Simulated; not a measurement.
# PbSn3, PBE: a self-consistent calculation at fixed positions

Program: an electronic-structure code (development build), plane waves with its own PAW datasets. The cell is a known structure type with other elements put in, then strained and with its atoms displaced. It was generated, and needn't be a real material.

## Input

Lengths are in Å, energies in eV and positions fractional. Keys for the starting density, mixing and convergence are left out.

```yaml
crystal:
  lattice:
    - [4.660766, -0.070829, -0.039449]
    - [-0.070829, 4.587767, 0.019735]
    - [-0.039449, 0.019735, 4.661994]
  atoms:
    - { symbol: Pb, position: [0.000953, 0.998081, 0.989673] }
    - { symbol: Sn, position: [0.995943, 0.513057, 0.503823] }
    - { symbol: Sn, position: [0.491958, 0.982862, 0.501162] }
    - { symbol: Sn, position: [0.495919, 0.505066, 0.003936] }
kpoints:
  mp_grid: { grid: [4, 4, 4], shift: [0.5, 0.5, 0.0] }
magnetization:
  spin_polarized: false
scf:
  occupations: { method: fermi_dirac }
  lower_state_search: "off"
hamiltonian:
  pseudopotentials: { kind: paw }
  xc: pbe
basis:
  ecutwfc: 420
```

## Result

- Free energy: -29978.4241 eV per cell, -7494.6060 eV per atom (its zero depends on the PAW datasets)
- Energy extrapolated to zero smearing: -29978.4041 eV per cell
- Valence electrons: 56
- k-points at the start of the run: 32
- Spin: not polarised

Electrons near each atom are the smooth valence density's integral over a sphere (radii in Å: Pb 1.40, Sn 1.40). The spheres may overlap, only waves up to 11 Å⁻¹ are summed, and the values aren't ionic charges.

| Atom | Electrons |
|---|---|
| Pb 1 | 12.07 |
| Sn 2 | 12.21 |
| Sn 3 | 12.21 |
| Sn 4 | 12.21 |

Long-wave Fourier components of the smooth valence density, as its integral over the cell times exp(-iG·r), in electrons:

| h k l | d, Å | Re | Im |
|---|---|---|---|
| 0 0 1 | 4.661 | -0.40 | 0.74 |
| 1 0 0 | 4.659 | -0.36 | -0.61 |
| 0 1 0 | 4.586 | -0.40 | 2.50 |
| 1 0 -1 | 3.323 | -0.60 | -0.95 |
| 1 -1 0 | 3.319 | -0.54 | -0.08 |
| 0 1 1 | 3.283 | -0.61 | -0.68 |
| 1 0 1 | 3.268 | -0.62 | 0.83 |
| 0 1 -1 | 3.256 | -0.57 | -1.87 |
| 1 1 0 | 3.219 | -0.49 | -0.88 |
| 1 -1 -1 | 2.727 | 28.9 | 0.66 |
| 1 -1 1 | 2.681 | 28.5 | 0.69 |
| 1 1 -1 | 2.656 | 28.1 | 0.71 |
| 1 1 1 | 2.642 | 27.9 | 0.74 |
| 0 0 2 | 2.331 | 24.3 | 0.00 |

This state isn't known to be the ground state.
